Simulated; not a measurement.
# Sc2N2, r2SCAN: a self-consistent calculation at fixed positions

Program: an electronic-structure code (development build), plane waves with its own PAW datasets. The cell is a slab in vacuum. It was generated, and needn't be a real material.

## Input

Lengths are in Å, energies in eV and positions fractional. Keys for the starting density, mixing and convergence are left out.

```yaml
crystal:
  lattice:
    - [3.154966, 0.0, 0.0]
    - [-1.5744, -2.747009, 0.0]
    - [0.0, 0.0, 15.369115]
  atoms:
    - { symbol: Sc, position: [0.571474, 0.396587, 0.03576] }
    - { symbol: Sc, position: [0.920217, 0.067793, 0.215274] }
    - { symbol: "N", position: [0.204241, 0.730044, 0.122891] }
    - { symbol: "N", position: [0.640518, 0.42644, 0.288053] }
kpoints:
  mp_grid: { grid: [7, 7, 1], shift: [0.5, 0.5, 0.0] }
magnetization:
  spin_polarized: false
scf:
  occupations: { method: fermi_dirac }
  lower_state_search: "off"
hamiltonian:
  pseudopotentials: { kind: paw }
  xc: r2scan
basis:
  ecutwfc: 500
```

## Result

- Free energy: -5052.8006 eV per cell, -1263.2001 eV per atom (its zero depends on the PAW datasets)
- Energy extrapolated to zero smearing: -5052.7096 eV per cell
- Valence electrons: 32
- k-points at the start of the run: 25
- Spin: not polarised

Electrons near each atom are the smooth valence density's integral over a sphere (radii in Å: Sc 1.40, N 1.02). The spheres may overlap, only waves up to 11 Å⁻¹ are summed, and the values aren't ionic charges.

| Atom | Electrons |
|---|---|
| Sc 1 | 9.63 |
| Sc 2 | 10.02 |
| N 3 | 4.86 |
| N 4 | 4.62 |

Long-wave Fourier components of the smooth valence density, as its integral over the cell times exp(-iG·r), in electrons:

| h k l | d, Å | Re | Im |
|---|---|---|---|
| 0 0 1 | 15.369 | 15.0 | -21.1 |
| 0 0 2 | 7.685 | -4.20 | -11.0 |
| 0 0 3 | 5.123 | 1.32 | 1.42 |
| 0 0 4 | 3.842 | 7.69 | -3.66 |
| 0 0 5 | 3.074 | 2.60 | -7.86 |
| 0 1 0 | 2.747 | -2.46 | -4.07 |
| 1 0 0 | 2.737 | -1.12 | 4.65 |
| 1 -1 0 | 2.735 | 3.60 | -4.01 |
| 0 1 1 | 2.704 | -5.15 | -2.43 |
| 0 1 -1 | 2.704 | -0.68 | -0.17 |
| 1 0 1 | 2.695 | 0.68 | -2.23 |
| 1 0 -1 | 2.695 | -6.26 | 2.77 |
| 1 -1 1 | 2.692 | 0.92 | -6.02 |
| 1 -1 -1 | 2.692 | 0.82 | -1.17 |

This state isn't known to be the ground state.
